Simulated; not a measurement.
# Cs2Au2Te2, PBE: a self-consistent calculation at fixed positions

Program: an electronic-structure code (development build), plane waves with its own PAW datasets. The cell is a slab in vacuum. It was generated, and needn't be a real material.

## Input

Lengths are in Å, energies in eV and positions fractional. Keys for the starting density, mixing and convergence are left out.

```yaml
crystal:
  lattice:
    - [5.901384, 0.0, 0.0]
    - [0.004271, 5.280319, 0.0]
    - [0.0, 0.0, 14.691848]
  atoms:
    - { symbol: Cs, position: [0.244899, 0.451945, 0.375431] }
    - { symbol: Cs, position: [0.731905, 0.463119, 0.201482] }
    - { symbol: Au, position: [0.980548, 0.96561, 0.066712] }
    - { symbol: Au, position: [0.486549, 0.997137, 0.053407] }
    - { symbol: Te, position: [0.257468, 0.956613, 0.200457] }
    - { symbol: Te, position: [0.743229, 0.948771, 0.399145] }
kpoints:
  mp_grid: { grid: [3, 4, 1], shift: [0.5, 0.0, 0.0] }
magnetization:
  spin_polarized: false
scf:
  occupations: { method: gaussian, width: 0.0685 }
  lower_state_search: "off"
hamiltonian:
  pseudopotentials: { kind: paw }
  xc: pbe
basis:
  ecutwfc: 420
```

## Result

- Free energy: -51601.0003 eV per cell, -8600.1667 eV per atom (its zero depends on the PAW datasets)
- Energy extrapolated to zero smearing: -51600.9977 eV per cell
- Valence electrons: 88
- k-points at the start of the run: 7
- Spin: not polarised

Electrons near each atom are the smooth valence density's integral over a sphere (radii in Å: Cs 1.40, Au 1.40, Te 1.40). The spheres may overlap, only waves up to 11 Å⁻¹ are summed, and the values aren't ionic charges.

| Atom | Electrons |
|---|---|
| Cs 1 | 6.69 |
| Cs 2 | 6.70 |
| Au 3 | 17.78 |
| Au 4 | 17.76 |
| Te 5 | 14.15 |
| Te 6 | 14.00 |

Long-wave Fourier components of the smooth valence density, as its integral over the cell times exp(-iG·r), in electrons:

| h k l | d, Å | Re | Im |
|---|---|---|---|
| 0 0 1 | 14.692 | 23.2 | -51.9 |
| 0 0 2 | 7.346 | 12.0 | -15.2 |
| 1 0 0 | 5.901 | -1.80 | 0.92 |
| 1 0 1 | 5.476 | -3.40 | -8.08 |
| 1 0 -1 | 5.476 | 2.17 | -8.57 |
| 0 1 0 | 5.280 | 45.5 | 8.32 |
| 0 1 1 | 4.969 | 29.7 | -19.4 |
| 0 1 -1 | 4.969 | 20.2 | 23.2 |
| 0 0 3 | 4.897 | 6.60 | -33.4 |
| 1 0 2 | 4.601 | -11.1 | 8.24 |
| 1 0 -2 | 4.601 | 9.23 | 11.1 |
| 0 1 2 | 4.288 | 20.9 | -16.1 |
| 0 1 -2 | 4.288 | 17.7 | 19.7 |
| 1 1 0 | 3.937 | -2.20 | 2.91 |

This state isn't known to be the ground state.
